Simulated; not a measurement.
# As4Ta4, a composed functional: a self-consistent calculation at fixed positions

Program: an electronic-structure code (development build), plane waves with its own PAW datasets. The cell is a known structure type with other elements put in, at an estimated volume. It was generated, and needn't be a real material.

## Input

Lengths are in Å, energies in eV and positions fractional. Keys for the starting density, mixing and convergence are left out.

```yaml
crystal:
  lattice:
    - [1.849115, 3.202758, 0.0]
    - [-1.849115, 3.202758, 0.0]
    - [0.0, 0.0, 12.462527]
  atoms:
    - { symbol: As, position: [0.0, 0.0, 0.0] }
    - { symbol: As, position: [0.0, 0.0, 0.5] }
    - { symbol: As, position: [0.3333, 0.3334, 0.75] }
    - { symbol: As, position: [0.6666, 0.6667, 0.25] }
    - { symbol: Ta, position: [0.3333, 0.3334, 0.125] }
    - { symbol: Ta, position: [0.6666, 0.6667, 0.625] }
    - { symbol: Ta, position: [0.3333, 0.3334, 0.375] }
    - { symbol: Ta, position: [0.6667, 0.6667, 0.875] }
kpoints:
  mp_grid: { grid: [6, 6, 2], shift: [0.0, 0.0, 0.5] }
magnetization:
  spin_polarized: false
scf:
  occupations: { method: fermi_dirac }
  lower_state_search: "off"
hamiltonian:
  pseudopotentials: { kind: paw }
  xc: { exchange: { slater: 0.63, rpw86: 0.37 }, correlation: pbe }
basis:
  ecutwfc: 420
```

## Result

- Free energy: -58166.9737 eV per cell, -7270.8717 eV per atom (its zero depends on the PAW datasets)
- Energy extrapolated to zero smearing: -58166.8728 eV per cell
- Valence electrons: 112
- k-points at the start of the run: 36
- Spin: not polarised

Electrons near each atom are the smooth valence density's integral over a sphere (radii in Å: As 1.40, Ta 1.40). The spheres may overlap, only waves up to 11 Å⁻¹ are summed, and the values aren't ionic charges.

| Atom | Electrons |
|---|---|
| As 1 | 14.52 |
| As 2 | 14.52 |
| As 3 | 14.50 |
| As 4 | 14.50 |
| Ta 5 | 11.20 |
| Ta 6 | 11.20 |
| Ta 7 | 11.20 |
| Ta 8 | 11.20 |

Long-wave Fourier components of the smooth valence density, as its integral over the cell times exp(-iG·r), in electrons:

| h k l | d, Å | Re | Im |
|---|---|---|---|
| 0 0 2 | 6.231 | -0.08 | 0.00 |
| 0 1 0 | 3.203 | -3.54 | 0.01 |
| 1 0 0 | 3.203 | -3.53 | -0.01 |
| 1 1 0 | 3.203 | -3.53 | 0.00 |
| 0 0 4 | 3.116 | 14.2 | 0.00 |
| 0 1 1 | 3.102 | 1.16 | 0.00 |
| 0 1 -1 | 3.102 | -1.16 | 0.00 |
| 1 0 1 | 3.102 | 1.16 | 0.00 |
| 1 0 -1 | 3.102 | -1.16 | 0.00 |
| 1 1 1 | 3.102 | -1.16 | 0.00 |
| 1 1 -1 | 3.102 | 1.16 | 0.00 |
| 0 1 2 | 2.849 | 29.1 | 0.00 |
| 0 1 -2 | 2.849 | 29.1 | 0.00 |
| 1 0 2 | 2.849 | 29.1 | 0.01 |

This state isn't known to be the ground state.
